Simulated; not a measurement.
# K2GdF6Re, r2SCAN: a self-consistent calculation at fixed positions

Program: an electronic-structure code (development build), plane waves with its own PAW datasets. The cell is a known structure type with other elements put in, then strained and with its atoms displaced. It was generated, and needn't be a real material.

## Input

Lengths are in Å, energies in eV and positions fractional. Keys for the starting density, mixing and convergence are left out.

```yaml
crystal:
  lattice:
    - [0.022974, 4.322214, 4.218057]
    - [4.459671, -0.000537, 4.241567]
    - [4.441922, 4.327976, 0.017212]
  atoms:
    - { symbol: K, position: [0.254438, 0.239905, 0.25013] }
    - { symbol: K, position: [0.752549, 0.75716, 0.758247] }
    - { symbol: Gd, position: [0.510624, 0.510184, 0.489556] }
    - { symbol: F, position: [0.746297, 0.246753, 0.247812] }
    - { symbol: F, position: [0.239373, 0.767546, 0.249043] }
    - { symbol: F, position: [0.230172, 0.750987, 0.760357] }
    - { symbol: F, position: [0.75861, 0.230729, 0.776741] }
    - { symbol: F, position: [0.244898, 0.239524, 0.772678] }
    - { symbol: F, position: [0.753161, 0.750491, 0.240427] }
    - { symbol: Re, position: [0.997235, 0.020011, 0.967701] }
kpoints:
  mp_grid: { grid: [4, 4, 4], shift: [0.0, 0.5, 0.5] }
magnetization:
  spin_polarized: false
scf:
  occupations: { method: fermi_dirac }
  lower_state_search: standard
hamiltonian:
  pseudopotentials: { kind: paw }
  xc: r2scan
basis:
  ecutwfc: 500
```

## Result

- Free energy: -28169.1823 eV per cell, -2816.9182 eV per atom (its zero depends on the PAW datasets)
- Energy extrapolated to zero smearing: -28169.0387 eV per cell
- Valence electrons: 93
- k-points at the start of the run: 32
- Spin: not polarised

Electrons near each atom are the smooth valence density's integral over a sphere (radii in Å: K 1.40, Gd 1.40, F 0.96, Re 1.40). The spheres may overlap, only waves up to 11 Å⁻¹ are summed, and the values aren't ionic charges.

| Atom | Electrons |
|---|---|
| K 1 | 7.81 |
| K 2 | 7.80 |
| Gd 3 | 16.20 |
| F 4 | 6.74 |
| F 5 | 6.75 |
| F 6 | 6.76 |
| F 7 | 6.85 |
| F 8 | 6.80 |
| F 9 | 6.80 |
| Re 10 | 14.00 |

Long-wave Fourier components of the smooth valence density, as its integral over the cell times exp(-iG·r), in electrons:

| h k l | d, Å | Re | Im |
|---|---|---|---|
| 0 1 0 | 5.011 | 0.36 | -0.53 |
| 1 1 1 | 5.010 | -3.61 | 2.01 |
| 0 0 1 | 4.984 | 0.59 | 1.24 |
| 1 0 0 | 4.975 | -0.74 | 1.14 |
| 0 1 1 | 4.439 | 24.3 | 0.28 |
| 1 0 1 | 4.325 | 24.1 | 4.12 |
| 1 1 0 | 4.221 | 23.8 | -2.04 |
| 1 1 2 | 3.100 | 18.3 | 2.69 |
| 1 -1 0 | 3.096 | 18.8 | -0.19 |
| 1 2 1 | 3.073 | 18.4 | -3.69 |
| 1 0 -1 | 3.045 | 18.2 | -3.61 |
| 0 1 -1 | 3.023 | 18.0 | -5.08 |
| 2 1 1 | 3.019 | 18.1 | 1.00 |
| 1 2 2 | 2.665 | -2.73 | 1.82 |

This state isn't known to be the ground state.
